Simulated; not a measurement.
# Si4Pt4, r2SCAN: a self-consistent calculation at fixed positions

Program: an electronic-structure code (development build), plane waves with its own PAW datasets. The cell is a crystal's, with a point defect. It was generated, and needn't be a real material.

## Input

Lengths are in Å, energies in eV and positions fractional. Keys for the starting density, mixing and convergence are left out.

```yaml
crystal:
  lattice:
    - [5.583066, 0.163217, 0.040403]
    - [0.153864, 5.545304, -0.078095]
    - [0.024497, -0.050229, 3.58805]
  atoms:
    - { symbol: Si, position: [0.573957, 0.167313, 0.270178] }
    - { symbol: Si, position: [0.445485, 0.82453, 0.768102] }
    - { symbol: Si, position: [0.115747, 0.323495, 0.722487] }
    - { symbol: Pt, position: [0.89533, 0.666301, 0.222584] }
    - { symbol: Si, position: [0.185917, 0.991544, 0.276424] }
    - { symbol: Pt, position: [0.785323, 0.987415, 0.725391] }
    - { symbol: Pt, position: [0.707092, 0.521123, 0.739014] }
    - { symbol: Pt, position: [0.353497, 0.505612, 0.234446] }
kpoints:
  mp_grid: { grid: [3, 3, 5], shift: [0.5, 0.0, 0.0] }
magnetization:
  spin_polarized: false
scf:
  occupations: { method: fermi_dirac, width: 0.0103 }
  lower_state_search: "off"
hamiltonian:
  pseudopotentials: { kind: paw }
  xc: r2scan
basis:
  ecutwfc: 500
```

## Result

- Free energy: -52700.5566 eV per cell, -6587.5696 eV per atom (its zero depends on the PAW datasets)
- Energy extrapolated to zero smearing: -52700.5556 eV per cell
- Valence electrons: 88
- k-points at the start of the run: 23
- Spin: not polarised

Electrons near each atom are the smooth valence density's integral over a sphere (radii in Å: Si 1.40, Pt 1.40). The spheres may overlap, only waves up to 11 Å⁻¹ are summed, and the values aren't ionic charges.

| Atom | Electrons |
|---|---|
| Si 1 | 4.22 |
| Si 2 | 4.53 |
| Si 3 | 3.63 |
| Pt 4 | 17.89 |
| Si 5 | 3.73 |
| Pt 6 | 17.71 |
| Pt 7 | 18.08 |
| Pt 8 | 17.56 |

Long-wave Fourier components of the smooth valence density, as its integral over the cell times exp(-iG·r), in electrons:

| h k l | d, Å | Re | Im |
|---|---|---|---|
| 1 0 0 | 5.576 | 0.20 | 22.9 |
| 0 1 0 | 5.537 | -18.8 | 14.9 |
| 1 1 0 | 4.046 | -1.55 | 13.0 |
| 1 -1 0 | 3.821 | 16.5 | -1.60 |
| 0 0 1 | 3.587 | -0.01 | 0.02 |
| 0 1 -1 | 3.050 | -9.61 | -13.0 |
| 1 0 1 | 3.038 | -22.2 | -4.14 |
| 1 0 -1 | 2.996 | 22.9 | 0.36 |
| 0 1 1 | 2.972 | 3.37 | 16.3 |
| 2 0 0 | 2.788 | -17.3 | 17.1 |
| 0 2 0 | 2.768 | 24.1 | -9.76 |
| 1 1 -1 | 2.697 | -13.6 | -3.92 |
| 1 1 1 | 2.671 | 11.0 | 5.00 |
| 1 -1 1 | 2.655 | -4.05 | -1.85 |

This state isn't known to be the ground state.
